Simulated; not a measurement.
# Sr3Sb3Na3, a composed functional: a self-consistent calculation at fixed positions

Program: an electronic-structure code (development build), plane waves with its own PAW datasets. The cell is a known structure type with other elements put in, at an estimated volume. It was generated, and needn't be a real material.

## Input

Lengths are in Å, energies in eV and positions fractional. Keys for the starting density, mixing and convergence are left out.

```yaml
crystal:
  lattice:
    - [4.059552, 7.031347, 0.0]
    - [-4.059552, 7.031347, 0.0]
    - [0.0, 0.0, 4.754897]
  atoms:
    - { symbol: Sr, position: [0.58365, 0.41635, 0.5] }
    - { symbol: Sr, position: [0.41635, 0.0, 0.5] }
    - { symbol: Sr, position: [0.0, 0.58365, 0.5] }
    - { symbol: Sb, position: [0.0, 0.0, 0.5] }
    - { symbol: Sb, position: [0.33333, 0.33334, 0.0] }
    - { symbol: Sb, position: [0.66667, 0.66666, 0.0] }
    - { symbol: Na, position: [0.24098, 0.75902, 0.0] }
    - { symbol: Na, position: [0.75902, 0.0, 0.0] }
    - { symbol: Na, position: [0.0, 0.24098, 0.0] }
kpoints:
  mp_grid: { grid: [3, 3, 4], shift: [0.0, 0.0, 0.5] }
magnetization:
  spin_polarized: false
scf:
  occupations: { method: fermi_dirac }
  lower_state_search: "off"
hamiltonian:
  pseudopotentials: { kind: paw }
  xc: { exchange: r2scan, correlation: pbe }
basis:
  ecutwfc: 500
```

## Result

- Free energy: -34635.9575 eV per cell, -3848.4397 eV per atom (its zero depends on the PAW datasets)
- Energy extrapolated to zero smearing: -34635.9575 eV per cell
- Valence electrons: 102
- k-points at the start of the run: 6
- Spin: not polarised

Electrons near each atom are the smooth valence density's integral over a sphere (radii in Å: Sr 1.40, Sb 1.40, Na 1.40). The spheres may overlap, only waves up to 11 Å⁻¹ are summed, and the values aren't ionic charges.

| Atom | Electrons |
|---|---|
| Sr 1 | 7.99 |
| Sr 2 | 7.99 |
| Sr 3 | 7.99 |
| Sb 4 | 13.23 |
| Sb 5 | 13.24 |
| Sb 6 | 13.24 |
| Na 7 | 8.33 |
| Na 8 | 8.33 |
| Na 9 | 8.33 |

Long-wave Fourier components of the smooth valence density, as its integral over the cell times exp(-iG·r), in electrons:

| h k l | d, Å | Re | Im |
|---|---|---|---|
| 0 1 0 | 7.031 | 3.19 | 0.00 |
| 1 0 0 | 7.031 | 3.19 | 0.00 |
| 1 1 0 | 7.031 | 3.19 | 0.00 |
| 0 0 1 | 4.755 | 14.7 | 0.00 |
| 1 -1 0 | 4.060 | 19.4 | 2.36 |
| 2 1 0 | 4.060 | 19.4 | -2.36 |
| 1 2 0 | 4.060 | 19.4 | 2.36 |
| 0 1 1 | 3.939 | -9.35 | 0.00 |
| 0 1 -1 | 3.939 | -9.35 | 0.00 |
| 1 0 1 | 3.939 | -9.35 | 0.00 |
| 1 0 -1 | 3.939 | -9.35 | 0.00 |
| 1 1 1 | 3.939 | -9.35 | 0.00 |
| 1 1 -1 | 3.939 | -9.35 | 0.00 |
| 0 2 0 | 3.516 | 3.88 | 0.00 |

This state isn't known to be the ground state.
